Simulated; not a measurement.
# Mo2Cl10Nb, r2SCAN: a self-consistent calculation at fixed positions

Program: an electronic-structure code (development build), plane waves with its own PAW datasets. The cell is a crystal's, with a point defect. It was generated, and needn't be a real material.

## Input

Lengths are in Å, energies in eV and positions fractional. Keys for the starting density, mixing and convergence are left out.

```yaml
crystal:
  lattice:
    - [3.809283, -0.908393, 5.393207]
    - [-3.087792, 8.756541, 0.1415]
    - [-3.097509, -0.844537, 5.592923]
  atoms:
    - { symbol: Mo, position: [0.72944, 0.724092, 0.899383] }
    - { symbol: Mo, position: [0.259017, 0.284558, 0.097611] }
    - { symbol: Cl, position: [0.280115, 0.547049, 0.274299] }
    - { symbol: Cl, position: [0.707886, 0.458261, 0.746612] }
    - { symbol: Cl, position: [0.86316, 0.609022, 0.144655] }
    - { symbol: Cl, position: [0.154275, 0.368472, 0.834837] }
    - { symbol: Cl, position: [0.489844, 0.74884, 0.66064] }
    - { symbol: Cl, position: [0.515817, 0.267959, 0.306447] }
    - { symbol: Cl, position: [0.05402, 0.817308, 0.602295] }
    - { symbol: Cl, position: [0.934948, 0.170462, 0.440503] }
    - { symbol: Cl, position: [0.687814, 0.932729, 0.072161] }
    - { symbol: Cl, position: [0.320673, 0.047682, 0.922989] }
    - { symbol: Nb, position: [0.800222, 0.87149, 0.353469] }
kpoints:
  mp_grid: { grid: [3, 2, 3], shift: [0.0, 0.0, 0.5] }
magnetization:
  spin_polarized: false
scf:
  occupations: { method: fermi_dirac }
  lower_state_search: "off"
hamiltonian:
  pseudopotentials: { kind: paw }
  xc: r2scan
basis:
  ecutwfc: 500
```

## Result

- Free energy: -25342.8611 eV per cell, -1949.4509 eV per atom (its zero depends on the PAW datasets)
- Energy extrapolated to zero smearing: -25342.6703 eV per cell
- Valence electrons: 111
- k-points at the start of the run: 10
- Spin: not polarised

Electrons near each atom are the smooth valence density's integral over a sphere (radii in Å: Mo 1.40, Cl 1.28, Nb 1.40). The spheres may overlap, only waves up to 11 Å⁻¹ are summed, and the values aren't ionic charges.

| Atom | Electrons |
|---|---|
| Mo 1 | 12.81 |
| Mo 2 | 12.40 |
| Cl 3 | 6.17 |
| Cl 4 | 6.17 |
| Cl 5 | 6.15 |
| Cl 6 | 6.19 |
| Cl 7 | 6.47 |
| Cl 8 | 6.13 |
| Cl 9 | 6.48 |
| Cl 10 | 6.31 |
| Cl 11 | 6.36 |
| Cl 12 | 6.16 |
| Nb 13 | 11.39 |

Long-wave Fourier components of the smooth valence density, as its integral over the cell times exp(-iG·r), in electrons:

| h k l | d, Å | Re | Im |
|---|---|---|---|
| 0 1 0 | 8.627 | -1.65 | 8.90 |
| 1 -1 0 | 5.721 | 32.7 | 5.44 |
| 0 0 1 | 5.636 | 13.1 | -6.70 |
| 1 0 0 | 5.552 | -0.08 | 9.87 |
| 1 0 1 | 5.506 | -9.16 | -7.29 |
| 0 1 1 | 5.274 | -16.4 | -8.24 |
| 1 -1 1 | 4.997 | 18.4 | -9.99 |
| 1 1 1 | 4.353 | -6.38 | -2.08 |
| 0 2 0 | 4.314 | -18.3 | 11.2 |
| 0 1 -1 | 4.308 | 4.11 | -0.42 |
| 1 -2 0 | 4.244 | 3.12 | -1.38 |
| 1 1 0 | 4.042 | -25.8 | 7.61 |
| 0 2 1 | 3.855 | -0.86 | -4.05 |
| 1 -2 1 | 3.676 | 2.66 | -7.19 |

This state isn't known to be the ground state.
